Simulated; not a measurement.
# Ru2Si2Eu, r2SCAN: a self-consistent calculation at fixed positions

Program: an electronic-structure code (development build), plane waves with its own PAW datasets. The cell is a known structure type with other elements put in, at an estimated volume. It was generated, and needn't be a real material.

## Input

Lengths are in Å, energies in eV and positions fractional. Keys for the starting density, mixing and convergence are left out.

```yaml
crystal:
  lattice:
    - [0.0, 4.26214, 0.0]
    - [4.26214, 0.0, 0.0]
    - [2.13107, 2.13107, -5.134035]
  atoms:
    - { symbol: Ru, position: [0.75, 0.25, 0.5] }
    - { symbol: Ru, position: [0.25, 0.75, 0.5] }
    - { symbol: Si, position: [0.3887, 0.3887, 0.2226] }
    - { symbol: Si, position: [0.6113, 0.6113, 0.7774] }
    - { symbol: Eu, position: [0.0, 0.0, 0.0] }
kpoints:
  mp_grid: { grid: [5, 5, 4], shift: [0.0, 0.0, 0.5] }
magnetization:
  spin_polarized: false
scf:
  occupations: { method: fermi_dirac }
  lower_state_search: standard
hamiltonian:
  pseudopotentials: { kind: paw }
  xc: r2scan
basis:
  ecutwfc: 500
```

## Result

- Free energy: -21835.5100 eV per cell, -4367.1020 eV per atom (its zero depends on the PAW datasets)
- Energy extrapolated to zero smearing: -21835.4010 eV per cell
- Valence electrons: 57
- k-points at the start of the run: 50 (the crystal's symmetry wasn't imposed)
- Spin: not polarised

Electrons near each atom are the smooth valence density's integral over a sphere (radii in Å: Ru 1.40, Si 1.40, Eu 1.40). The spheres may overlap, only waves up to 11 Å⁻¹ are summed, and the values aren't ionic charges.

| Atom | Electrons |
|---|---|
| Ru 1 | 15.08 |
| Ru 2 | 15.08 |
| Si 3 | 3.62 |
| Si 4 | 3.62 |
| Eu 5 | 14.65 |

Long-wave Fourier components of the smooth valence density, as its integral over the cell times exp(-iG·r), in electrons:

| h k l | d, Å | Re | Im |
|---|---|---|---|
| 0 0 1 | 5.134 | -12.4 | 0.00 |
| 0 1 0 | 3.937 | 8.81 | 0.00 |
| 0 1 1 | 3.937 | 8.81 | 0.00 |
| 1 0 0 | 3.937 | 8.81 | 0.00 |
| 1 0 1 | 3.937 | 8.81 | 0.00 |
| 1 1 1 | 3.014 | -7.63 | 0.00 |
| 1 -1 0 | 3.014 | -7.64 | 0.00 |
| 0 1 2 | 2.669 | 9.23 | 0.00 |
| 0 1 -1 | 2.669 | 9.23 | 0.00 |
| 1 0 2 | 2.669 | 9.24 | 0.00 |
| 1 0 -1 | 2.669 | 9.24 | 0.00 |
| 1 1 0 | 2.599 | 25.1 | 0.00 |
| 1 1 2 | 2.599 | 25.1 | 0.00 |
| 1 -1 1 | 2.599 | 25.1 | 0.00 |

This state isn't known to be the ground state.
